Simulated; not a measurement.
# Ca4O6Cu2, r2SCAN: a self-consistent calculation at fixed positions

Program: an electronic-structure code (development build), plane waves with its own PAW datasets. The cell matches entry 1525978 of the Crystallography Open Database, at 1.003 times its volume per atom.

## Input

Lengths are in Å, energies in eV and positions fractional. Keys for the starting density, mixing and convergence are left out.

```yaml
crystal:
  lattice:
    - [0.0, 0.0, 3.2555091]
    - [12.2431969, 0.0, 0.0]
    - [0.0, 3.7670605, 0.0]
  atoms:
    - { symbol: Ca, position: [0.0, 0.161, 0.5] }
    - { symbol: Ca, position: [0.5, 0.661, 0.0] }
    - { symbol: Ca, position: [0.0, 0.839, 0.5] }
    - { symbol: Ca, position: [0.5, 0.339, 0.0] }
    - { symbol: O, position: [0.0, 0.0, 0.0] }
    - { symbol: O, position: [0.5, 0.5, 0.5] }
    - { symbol: Cu, position: [0.0, 0.0, 0.5], spin: 1.0 }
    - { symbol: Cu, position: [0.5, 0.5, 0.0], spin: 1.0 }
    - { symbol: O, position: [0.0, 0.339, 0.5] }
    - { symbol: O, position: [0.5, 0.839, 0.0] }
    - { symbol: O, position: [0.0, 0.661, 0.5] }
    - { symbol: O, position: [0.5, 0.161, 0.0] }
kpoints:
  mp_grid: { grid: [6, 2, 5], shift: [0.5, 0.0, 0.5] }
magnetization:
  spin_polarized: true
scf:
  occupations: { method: gaussian, width: 0.0417 }
hamiltonian:
  pseudopotentials: { kind: paw }
  xc: r2scan
basis:
  ecutwfc: 500
```

## Result

- Free energy: -23955.7750 eV per cell, -1996.3146 eV per atom (its zero depends on the PAW datasets)
- Energy extrapolated to zero smearing: -23955.7731 eV per cell
- Valence electrons: 114
- k-points at the start of the run: 30 (the crystal's symmetry wasn't imposed)
- Spin: collinear
- Total spin moment of the cell: about 2.0 μB

Electrons near each atom are the smooth valence density's integral over a sphere (radii in Å: Ca 1.40, O 0.95, Cu 1.40). The spheres may overlap, only waves up to 11 Å⁻¹ are summed, and the values aren't ionic charges. The spin moments are the program's own, from other spheres that don't overlap.

| Atom | Electrons | Spin moment, μB |
|---|---|---|
| Ca 1 | 9.16 | 0.00 |
| Ca 2 | 9.16 | 0.00 |
| Ca 3 | 9.16 | 0.00 |
| Ca 4 | 9.16 | 0.00 |
| O 5 | 5.57 | 0.52 |
| O 6 | 5.57 | 0.52 |
| Cu 7 | 19.78 | 0.07 |
| Cu 8 | 19.78 | 0.07 |
| O 9 | 5.62 | 0.21 |
| O 10 | 5.62 | 0.21 |
| O 11 | 5.62 | 0.21 |
| O 12 | 5.62 | 0.21 |

Long-wave Fourier components of the smooth valence density, as its integral over the cell times exp(-iG·r), in electrons:

| h k l | d, Å | Re | Im |
|---|---|---|---|
| 0 2 0 | 6.122 | 21.8 | 0.00 |
| 0 1 1 | 3.600 | -24.2 | 0.00 |
| 0 1 -1 | 3.600 | -24.2 | 0.00 |
| 1 1 0 | 3.146 | 41.5 | 0.00 |
| 1 -1 0 | 3.146 | 41.5 | 0.00 |
| 0 4 0 | 3.061 | 12.6 | 0.00 |
| 0 3 1 | 2.768 | -15.9 | 0.00 |
| 0 3 -1 | 2.768 | -15.9 | 0.00 |
| 1 3 0 | 2.545 | 31.1 | 0.00 |
| 1 -3 0 | 2.545 | 31.3 | 0.00 |
| 1 0 1 | 2.463 | -53.3 | 0.00 |
| 1 0 -1 | 2.463 | -53.3 | 0.00 |
| 1 2 1 | 2.285 | -4.48 | 0.00 |
| 1 2 -1 | 2.285 | -4.48 | 0.00 |

This state isn't known to be the ground state.
